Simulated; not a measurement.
# Na2Si2Al2, PBE: a self-consistent calculation at fixed positions

Program: an electronic-structure code (development build), plane waves with its own PAW datasets. The cell is a known structure type with other elements put in, at an estimated volume. It was generated, and needn't be a real material.

## Input

Lengths are in Å, energies in eV and positions fractional. Keys for the starting density, mixing and convergence are left out.

```yaml
crystal:
  lattice:
    - [4.149034, 0.0, 0.0]
    - [0.0, 4.149034, 0.0]
    - [0.0, 0.0, 7.400307]
  atoms:
    - { symbol: Na, position: [0.25, 0.25, 0.618] }
    - { symbol: Na, position: [0.75, 0.75, 0.382] }
    - { symbol: Si, position: [0.25, 0.25, 0.217] }
    - { symbol: Si, position: [0.75, 0.75, 0.783] }
    - { symbol: Al, position: [0.75, 0.25, 0.0] }
    - { symbol: Al, position: [0.25, 0.75, 0.0] }
kpoints:
  mp_grid: { grid: [4, 4, 3], shift: [0.0, 0.0, 0.5] }
magnetization:
  spin_polarized: false
scf:
  occupations: { method: cold, width: 0.0477 }
  lower_state_search: "off"
hamiltonian:
  pseudopotentials: { kind: paw }
  xc: pbe
basis:
  ecutwfc: 420
```

## Result

- Free energy: -5319.8039 eV per cell, -886.6340 eV per atom (its zero depends on the PAW datasets)
- Energy extrapolated to zero smearing: -5319.8040 eV per cell
- Valence electrons: 32
- k-points at the start of the run: 12
- Spin: not polarised

Electrons near each atom are the smooth valence density's integral over a sphere (radii in Å: Na 1.40, Si 1.40, Al 1.40). The spheres may overlap, only waves up to 11 Å⁻¹ are summed, and the values aren't ionic charges.

| Atom | Electrons |
|---|---|
| Na 1 | 8.27 |
| Na 2 | 8.27 |
| Si 3 | 3.28 |
| Si 4 | 3.28 |
| Al 5 | 2.08 |
| Al 6 | 2.08 |

Long-wave Fourier components of the smooth valence density, as its integral over the cell times exp(-iG·r), in electrons:

| h k l | d, Å | Re | Im |
|---|---|---|---|
| 0 0 1 | 7.400 | -6.34 | 0.00 |
| 0 0 2 | 3.700 | -0.13 | 0.00 |
| 0 1 1 | 3.619 | 6.17 | 0.00 |
| 0 1 -1 | 3.619 | -6.17 | 0.00 |
| 1 0 1 | 3.619 | 6.17 | 0.00 |
| 1 0 -1 | 3.619 | -6.17 | 0.00 |
| 1 1 0 | 2.934 | -14.4 | 0.00 |
| 1 -1 0 | 2.934 | 14.4 | 0.00 |
| 0 1 2 | 2.761 | -13.5 | 0.00 |
| 0 1 -2 | 2.761 | 13.5 | 0.00 |
| 1 0 2 | 2.761 | -13.5 | 0.00 |
| 1 0 -2 | 2.761 | 13.5 | 0.00 |
| 1 1 1 | 2.727 | 9.68 | 0.00 |
| 1 1 -1 | 2.727 | 9.68 | 0.00 |

This state isn't known to be the ground state.
